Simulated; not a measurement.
# PtLa, BLYP: a self-consistent calculation at fixed positions

Program: an electronic-structure code (development build), plane waves with its own PAW datasets. The cell is a known structure type with other elements put in, then strained and with its atoms displaced. It was generated, and needn't be a real material.

## Input

Lengths are in Å, energies in eV and positions fractional. Keys for the starting density, mixing and convergence are left out.

```yaml
crystal:
  lattice:
    - [3.580933, -0.002142, -0.001971]
    - [-0.002142, 3.577733, 0.001823]
    - [-0.001971, 0.001823, 3.573093]
  atoms:
    - { symbol: Pt, position: [0.995727, 0.020534, 0.01479] }
    - { symbol: La, position: [0.436693, 0.460469, 0.560024] }
kpoints:
  mp_grid: { grid: [5, 5, 5], shift: [0.0, 0.0, 0.0] }
magnetization:
  spin_polarized: false
scf:
  occupations: { method: tetrahedron }
  lower_state_search: "off"
hamiltonian:
  pseudopotentials: { kind: paw }
  xc: blyp
basis:
  ecutwfc: 420
```

## Result

- Free energy: -18820.0451 eV per cell, -9410.0226 eV per atom (its zero depends on the PAW datasets)
- Valence electrons: 29
- k-points at the start of the run: 63
- Spin: not polarised

Electrons near each atom are the smooth valence density's integral over a sphere (radii in Å: Pt 1.40, La 1.40). The spheres may overlap, only waves up to 11 Å⁻¹ are summed, and the values aren't ionic charges.

| Atom | Electrons |
|---|---|
| Pt 1 | 17.12 |
| La 2 | 8.40 |

Long-wave Fourier components of the smooth valence density, as its integral over the cell times exp(-iG·r), in electrons:

| h k l | d, Å | Re | Im |
|---|---|---|---|
| 1 0 0 | 3.581 | 7.79 | -1.74 |
| 0 1 0 | 3.578 | 7.43 | -2.96 |
| 0 0 1 | 3.573 | 7.70 | 0.79 |
| 1 -1 0 | 2.533 | 11.8 | 1.84 |
| 1 0 -1 | 2.531 | 11.0 | 3.06 |
| 0 1 1 | 2.530 | 11.7 | -2.37 |
| 1 1 0 | 2.530 | 11.3 | 0.77 |
| 1 0 1 | 2.528 | 11.9 | -0.54 |
| 0 1 -1 | 2.527 | 11.4 | 1.32 |
| 1 -1 -1 | 2.068 | 5.02 | 0.80 |
| 1 -1 1 | 2.065 | 5.02 | 0.80 |
| 1 1 -1 | 2.065 | 5.77 | -1.50 |
| 1 1 1 | 2.064 | 4.92 | -1.73 |
| 2 0 0 | 1.790 | 5.64 | 0.81 |

This state isn't known to be the ground state.
